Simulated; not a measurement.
# Pt4H4Nd2, PBE +U: a self-consistent calculation at fixed positions

Program: an electronic-structure code (development build), plane waves with its own PAW datasets. The cell is a known structure type with other elements put in, at an estimated volume. It was generated, and needn't be a real material.

## Input

Lengths are in Å, energies in eV and positions fractional. Keys for the starting density, mixing and convergence are left out.

```yaml
crystal:
  lattice:
    - [2.04786546, 3.54700908, 0.0]
    - [-2.04786546, 3.54700908, 4.18145539]
    - [4.09573092, 0.0, 4.18145539]
  atoms:
    - { symbol: Pt, position: [0.25, 0.4167, 0.0833] }
    - { symbol: Pt, position: [0.75, 0.9167, 0.5833] }
    - { symbol: Pt, position: [0.24995, 0.08335, 0.41665] }
    - { symbol: Pt, position: [0.74995, 0.58335, 0.91665] }
    - { symbol: H, position: [0.0, 0.3333, 0.6667] }
    - { symbol: H, position: [0.5, 0.8333, 0.1667] }
    - { symbol: H, position: [5.0e-05, 0.66665, 0.33335] }
    - { symbol: H, position: [0.50005, 0.16665, 0.83335] }
    - { symbol: Nd, position: [0.0, 0.0, 0.0], spin: 3.0 }
    - { symbol: Nd, position: [0.5, 0.5, 0.5], spin: -3.0 }
kpoints:
  mp_grid: { grid: [5, 4, 4], shift: [0.0, 0.0, 0.0] }
magnetization:
  spin_polarized: true
scf:
  occupations: { method: gaussian, width: 0.1067 }
hamiltonian:
  pseudopotentials: { kind: paw }
  xc: pbe
  hubbard:
    projectors: all-electron-ortho-atomic
    sites: [{ species: Nd, l: f, u_eff: 6.84 }]
basis:
  ecutwfc: 420
```

## Result

- Free energy: -64817.9814 eV per cell, -6481.7981 eV per atom (its zero depends on the PAW datasets)
- Energy extrapolated to zero smearing: -64817.9724 eV per cell
- Valence electrons: 104
- k-points at the start of the run: 42
- Spin: collinear
- Total spin moment of the cell: about 0.0 μB

Electrons near each atom are the smooth valence density's integral over a sphere (radii in Å: Pt 1.40, H 0.66, Nd 1.40). The spheres may overlap, only waves up to 11 Å⁻¹ are summed, and the values aren't ionic charges. The spin moments are the program's own, from other spheres that don't overlap.

| Atom | Electrons | Spin moment, μB |
|---|---|---|
| Pt 1 | 17.58 | 0.00 |
| Pt 2 | 17.58 | 0.00 |
| Pt 3 | 17.58 | 0.00 |
| Pt 4 | 17.58 | 0.00 |
| H 5 | 0.65 | 0.00 |
| H 6 | 0.65 | 0.00 |
| H 7 | 0.65 | 0.00 |
| H 8 | 0.65 | 0.00 |
| Nd 9 | 11.57 | 2.89 |
| Nd 10 | 11.57 | -2.89 |

Long-wave Fourier components of the smooth valence density, as its integral over the cell times exp(-iG·r), in electrons:

| h k l | d, Å | Re | Im |
|---|---|---|---|
| 0 1 1 | 4.181 | -33.4 | 0.00 |
| 1 1 0 | 3.547 | -10.6 | 0.00 |
| 0 1 -1 | 3.547 | -10.6 | 0.01 |
| 1 0 1 | 3.547 | -10.6 | -0.01 |
| 1 0 -1 | 2.705 | 29.5 | 0.00 |
| 1 2 1 | 2.705 | 29.4 | 0.00 |
| 0 0 2 | 2.705 | 29.5 | 0.01 |
| 0 2 0 | 2.705 | 29.5 | -0.01 |
| 1 1 2 | 2.705 | 29.5 | 0.01 |
| 1 -1 0 | 2.705 | 29.5 | 0.01 |
| 0 2 2 | 2.091 | 35.9 | 0.00 |
| 1 2 -1 | 2.048 | 35.0 | -0.01 |
| 2 1 1 | 2.048 | 35.0 | 0.01 |
| 1 -1 2 | 2.048 | 35.0 | 0.02 |

This state isn't known to be the ground state. An open f shell has many self-consistent states, and a run often ends in a higher one.
